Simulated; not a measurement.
# S4Pd2O10, r2SCAN: a self-consistent calculation at fixed positions

Program: an electronic-structure code (development build), plane waves with its own PAW datasets. The cell is a known structure type with other elements put in, at an estimated volume. It was generated, and needn't be a real material.

## Input

Lengths are in Å, energies in eV and positions fractional. Keys for the starting density, mixing and convergence are left out.

```yaml
crystal:
  lattice:
    - [0.0, 5.387453, 0.0]
    - [5.92018, -2.693726, 0.0]
    - [2.14807, 0.0, -6.650534]
  atoms:
    - { symbol: S, position: [0.45063, 0.72288, 0.3207] }
    - { symbol: S, position: [0.72775, 0.27712, 0.1793] }
    - { symbol: S, position: [0.54937, 0.27712, 0.6793] }
    - { symbol: S, position: [0.27225, 0.72288, 0.8207] }
    - { symbol: Pd, position: [0.0, 0.0, 0.5] }
    - { symbol: Pd, position: [0.0, 0.0, 0.0] }
    - { symbol: O, position: [0.6414, 0.7428, 0.5029] }
    - { symbol: O, position: [0.8986, 0.2572, 0.9971] }
    - { symbol: O, position: [0.3586, 0.2572, 0.4971] }
    - { symbol: O, position: [0.1014, 0.7428, 0.0029] }
    - { symbol: O, position: [0.4484, 0.0, 0.25] }
    - { symbol: O, position: [0.5516, 0.0, 0.75] }
    - { symbol: O, position: [0.6422, 0.742, 0.1313] }
    - { symbol: O, position: [0.9002, 0.258, 0.3687] }
    - { symbol: O, position: [0.3578, 0.258, 0.8687] }
    - { symbol: O, position: [0.0998, 0.742, 0.6313] }
kpoints:
  mp_grid: { grid: [4, 3, 3], shift: [0.0, 0.0, 0.0] }
magnetization:
  spin_polarized: false
scf:
  occupations: { method: gaussian, width: 0.167 }
  lower_state_search: "off"
hamiltonian:
  pseudopotentials: { kind: paw }
  xc: r2scan
basis:
  ecutwfc: 500
```

## Result

- Free energy: -23266.8293 eV per cell, -1454.1768 eV per atom (its zero depends on the PAW datasets)
- Energy extrapolated to zero smearing: -23266.8293 eV per cell
- Valence electrons: 120
- k-points at the start of the run: 19
- Spin: not polarised

Electrons near each atom are the smooth valence density's integral over a sphere (radii in Å: S 1.32, Pd 1.40, O 0.95). The spheres may overlap, only waves up to 11 Å⁻¹ are summed, and the values aren't ionic charges.

| Atom | Electrons |
|---|---|
| S 1 | 6.58 |
| S 2 | 6.58 |
| S 3 | 6.58 |
| S 4 | 6.58 |
| Pd 5 | 17.76 |
| Pd 6 | 17.76 |
| O 7 | 5.79 |
| O 8 | 5.79 |
| O 9 | 5.79 |
| O 10 | 5.79 |
| O 11 | 5.77 |
| O 12 | 5.77 |
| O 13 | 5.79 |
| O 14 | 5.79 |
| O 15 | 5.79 |
| O 16 | 5.79 |

Long-wave Fourier components of the smooth valence density, as its integral over the cell times exp(-iG·r), in electrons:

| h k l | d, Å | Re | Im |
|---|---|---|---|
| 0 1 0 | 5.634 | 37.0 | 0.00 |
| 1 0 0 | 4.860 | 14.8 | 0.00 |
| 1 -1 0 | 4.860 | 14.8 | 0.00 |
| 1 0 1 | 4.198 | 18.1 | 0.00 |
| 1 -1 -1 | 4.198 | -18.1 | 0.00 |
| 1 0 -1 | 3.697 | -3.52 | 0.00 |
| 1 -1 1 | 3.697 | 3.52 | 0.00 |
| 0 1 2 | 3.349 | 27.1 | 0.00 |
| 0 0 2 | 3.325 | 26.0 | 0.00 |
| 1 1 1 | 3.111 | -11.7 | 0.00 |
| 1 -2 -1 | 3.111 | 11.7 | 0.00 |
| 1 1 0 | 3.081 | 18.9 | 0.00 |
| 1 -2 0 | 3.081 | 18.9 | 0.00 |
| 1 0 2 | 2.932 | 41.3 | 0.00 |

This state isn't known to be the ground state.
